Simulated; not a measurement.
# Mn5Rh3As3PrSi2, r2SCAN: a self-consistent calculation at fixed positions

Program: an electronic-structure code (development build), plane waves with its own PAW datasets. The cell is a stack of two films. It was generated, and needn't be a real material.

## Input

Lengths are in Å, energies in eV and positions fractional. Keys for the starting density, mixing and convergence are left out.

```yaml
crystal:
  lattice:
    - [6.311555, -0.106779, -0.034393]
    - [-0.618219, -3.819296, -0.092619]
    - [-0.057495, 0.267804, 10.352051]
  atoms:
    - { symbol: Mn, position: [0.897064, 0.49522, 0.485013] }
    - { symbol: Mn, position: [0.030699, 0.503524, 0.162208] }
    - { symbol: Mn, position: [0.537613, 0.510574, 0.253976] }
    - { symbol: Rh, position: [0.573919, 0.005608, 0.482428] }
    - { symbol: Rh, position: [0.198278, 0.018544, 0.339462] }
    - { symbol: Rh, position: [0.692198, 0.006134, 0.072463] }
    - { symbol: As, position: [0.326414, 0.500253, 0.479789] }
    - { symbol: As, position: [0.816689, 0.002214, 0.301698] }
    - { symbol: As, position: [0.319867, 0.998261, 0.11103] }
    - { symbol: Pr, position: [0.944175, 0.039476, 0.775199] }
    - { symbol: Mn, position: [0.373597, 0.760374, 0.690509] }
    - { symbol: Mn, position: [0.501347, 0.316763, 0.86466] }
    - { symbol: Si, position: [0.27409, 0.705201, 0.909491] }
    - { symbol: Si, position: [0.599557, 0.365398, 0.641282] }
kpoints:
  mp_grid: { grid: [3, 5, 2], shift: [0.5, 0.0, 0.0] }
magnetization:
  spin_polarized: false
scf:
  occupations: { method: fermi_dirac, width: 0.0701 }
  lower_state_search: standard
hamiltonian:
  pseudopotentials: { kind: paw }
  xc: r2scan
basis:
  ecutwfc: 500
```

## Result

- Free energy: -61576.9284 eV per cell, -4398.3520 eV per atom (its zero depends on the PAW datasets)
- Energy extrapolated to zero smearing: -61576.6633 eV per cell
- Valence electrons: 192
- k-points at the start of the run: 16
- Spin: not polarised

Electrons near each atom are the smooth valence density's integral over a sphere (radii in Å: Mn 1.40, Rh 1.40, As 1.40, Pr 1.40, Si 1.40). The spheres may overlap, only waves up to 11 Å⁻¹ are summed, and the values aren't ionic charges.

| Atom | Electrons |
|---|---|
| Mn 1 | 14.24 |
| Mn 2 | 14.13 |
| Mn 3 | 14.29 |
| Rh 4 | 16.82 |
| Rh 5 | 16.44 |
| Rh 6 | 16.18 |
| As 7 | 14.59 |
| As 8 | 14.44 |
| As 9 | 14.37 |
| Pr 10 | 10.32 |
| Mn 11 | 14.76 |
| Mn 12 | 14.48 |
| Si 13 | 3.60 |
| Si 14 | 4.17 |

Long-wave Fourier components of the smooth valence density, as its integral over the cell times exp(-iG·r), in electrons:

| h k l | d, Å | Re | Im |
|---|---|---|---|
| 0 0 1 | 10.342 | -18.4 | -34.7 |
| 1 0 0 | 6.247 | -26.0 | -3.67 |
| 1 0 -1 | 5.391 | -5.01 | 15.0 |
| 1 0 1 | 5.303 | 4.19 | -8.55 |
| 0 0 2 | 5.171 | -4.64 | 1.31 |
| 1 0 -2 | 4.020 | -6.76 | 6.80 |
| 1 0 2 | 3.947 | -11.0 | 5.44 |
| 0 1 0 | 3.825 | 15.3 | -2.19 |
| 0 1 -1 | 3.649 | 13.7 | 0.55 |
| 0 1 1 | 3.530 | 10.3 | -16.2 |
| 1 -1 0 | 3.493 | -14.9 | 8.50 |
| 0 0 3 | 3.447 | -25.9 | -19.5 |
| 1 -1 1 | 3.346 | 0.56 | -13.0 |
| 1 -1 -1 | 3.274 | 4.71 | -6.14 |

This state isn't known to be the ground state.
